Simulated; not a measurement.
# AgY, PBE: a self-consistent calculation at fixed positions

Program: an electronic-structure code (development build), plane waves with its own PAW datasets. The cell is a known structure type with other elements put in, then strained and with its atoms displaced. It was generated, and needn't be a real material.

## Input

Lengths are in Å, energies in eV and positions fractional. Keys for the starting density, mixing and convergence are left out.

```yaml
crystal:
  lattice:
    - [3.715893, 0.038625, -0.021409]
    - [0.038625, 3.675416, -0.182236]
    - [-0.021409, -0.182236, 3.706674]
  atoms:
    - { symbol: Ag, position: [0.991965, 0.988393, 0.019957] }
    - { symbol: "Y", position: [0.52574, 0.523041, 0.496606] }
kpoints:
  mp_grid: { grid: [5, 5, 5], shift: [0.0, 0.5, 0.5] }
magnetization:
  spin_polarized: false
scf:
  occupations: { method: fermi_dirac }
  lower_state_search: "off"
hamiltonian:
  pseudopotentials: { kind: paw }
  xc: pbe
basis:
  ecutwfc: 420
```

## Result

- Free energy: -11439.8380 eV per cell, -5719.9190 eV per atom (its zero depends on the PAW datasets)
- Energy extrapolated to zero smearing: -11439.8097 eV per cell
- Valence electrons: 30
- k-points at the start of the run: 63
- Spin: not polarised

Electrons near each atom are the smooth valence density's integral over a sphere (radii in Å: Ag 1.40, Y 1.40). The spheres may overlap, only waves up to 11 Å⁻¹ are summed, and the values aren't ionic charges.

| Atom | Electrons |
|---|---|
| Ag 1 | 18.09 |
| Y 2 | 8.78 |

Long-wave Fourier components of the smooth valence density, as the integral over the cell of the density times exp(-iG·r), in electrons:

| h k l | d, Å | Re | Im |
|---|---|---|---|
| 1 0 0 | 3.715 | 8.08 | 1.78 |
| 0 0 1 | 3.693 | 7.88 | -1.94 |
| 0 1 0 | 3.662 | 8.01 | 1.97 |
| 0 1 -1 | 2.738 | 16.0 | 1.55 |
| 1 1 0 | 2.634 | 15.4 | 0.06 |
| 1 0 -1 | 2.632 | 15.5 | 1.17 |
| 1 0 1 | 2.606 | 15.5 | -1.44 |
| 1 -1 0 | 2.582 | 15.4 | -0.32 |
| 0 1 1 | 2.481 | 14.7 | -1.06 |
| 1 1 -1 | 2.228 | 5.81 | 3.48 |
| 1 -1 1 | 2.181 | 5.71 | -1.37 |
| 1 1 1 | 2.070 | 5.66 | 0.85 |
| 1 -1 -1 | 2.057 | 5.46 | 0.99 |
| 2 0 0 | 1.858 | 9.72 | 0.00 |

This state isn't known to be the ground state.
